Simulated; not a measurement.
# Ta, PBE0: a self-consistent calculation at fixed positions

Program: an electronic-structure code (development build), plane waves with its own PAW datasets. The system is an isolated atom, molecule or cluster in a periodic box.

## Input

Lengths are in Å, energies in eV and positions fractional. Keys for the starting density, mixing and convergence are left out.

```yaml
crystal:
  lattice:
    - [8.191502, 0.0, 0.0]
    - [0.0, 8.191502, 0.0]
    - [0.0, 0.0, 8.191502]
  atoms:
    - { symbol: Ta, position: [0.5, 0.5, 0.5], spin: 3.0 }
kpoints:
  mp_grid: { grid: [1, 1, 1], shift: [0, 0, 0] }
magnetization:
  spin_polarized: true
scf:
  occupations: { method: fermi_dirac, width: 0.0827 }
hamiltonian:
  pseudopotentials: { kind: paw }
  xc: pbe0
basis:
  ecutwfc: 420
```

## Result

- Free energy: -9922.8047 eV per cell, -9922.8047 eV per atom (its zero depends on the PAW datasets)
- Energy extrapolated to zero smearing: -9922.8047 eV per cell
- Valence electrons: 13
- k-points at the start of the run: 1
- Spin: collinear
- Total spin moment of the cell: about 3.0 μB

Electrons near each atom are the smooth valence density's integral over a sphere (radii in Å: Ta 1.40). The spheres may overlap, only waves up to 11 Å⁻¹ are summed, and the values aren't ionic charges. The spin moments are the program's own, from other spheres that don't overlap.

| Atom | Electrons | Spin moment, μB |
|---|---|---|
| Ta 1 | 10.73 | 3.01 |

Long-wave Fourier components of the smooth valence density, as its integral over the cell times exp(-iG·r), in electrons:

| h k l | d, Å | Re | Im |
|---|---|---|---|
| 0 0 1 | 8.191 | -11.6 | 0.00 |
| 0 1 0 | 8.191 | -11.6 | 0.00 |
| 1 0 0 | 8.191 | -11.6 | 0.00 |
| 0 1 1 | 5.792 | 10.4 | 0.00 |
| 0 1 -1 | 5.792 | 10.4 | 0.00 |
| 1 0 1 | 5.792 | 10.4 | 0.00 |
| 1 0 -1 | 5.792 | 10.4 | 0.00 |
| 1 1 0 | 5.792 | 10.4 | 0.00 |
| 1 -1 0 | 5.792 | 10.4 | 0.00 |
| 1 1 1 | 4.729 | -9.45 | 0.00 |
| 1 1 -1 | 4.729 | -9.40 | 0.00 |
| 1 -1 1 | 4.729 | -9.40 | 0.00 |
| 1 -1 -1 | 4.729 | -9.40 | 0.00 |
| 0 0 2 | 4.096 | 8.65 | 0.00 |

This state isn't known to be the ground state.
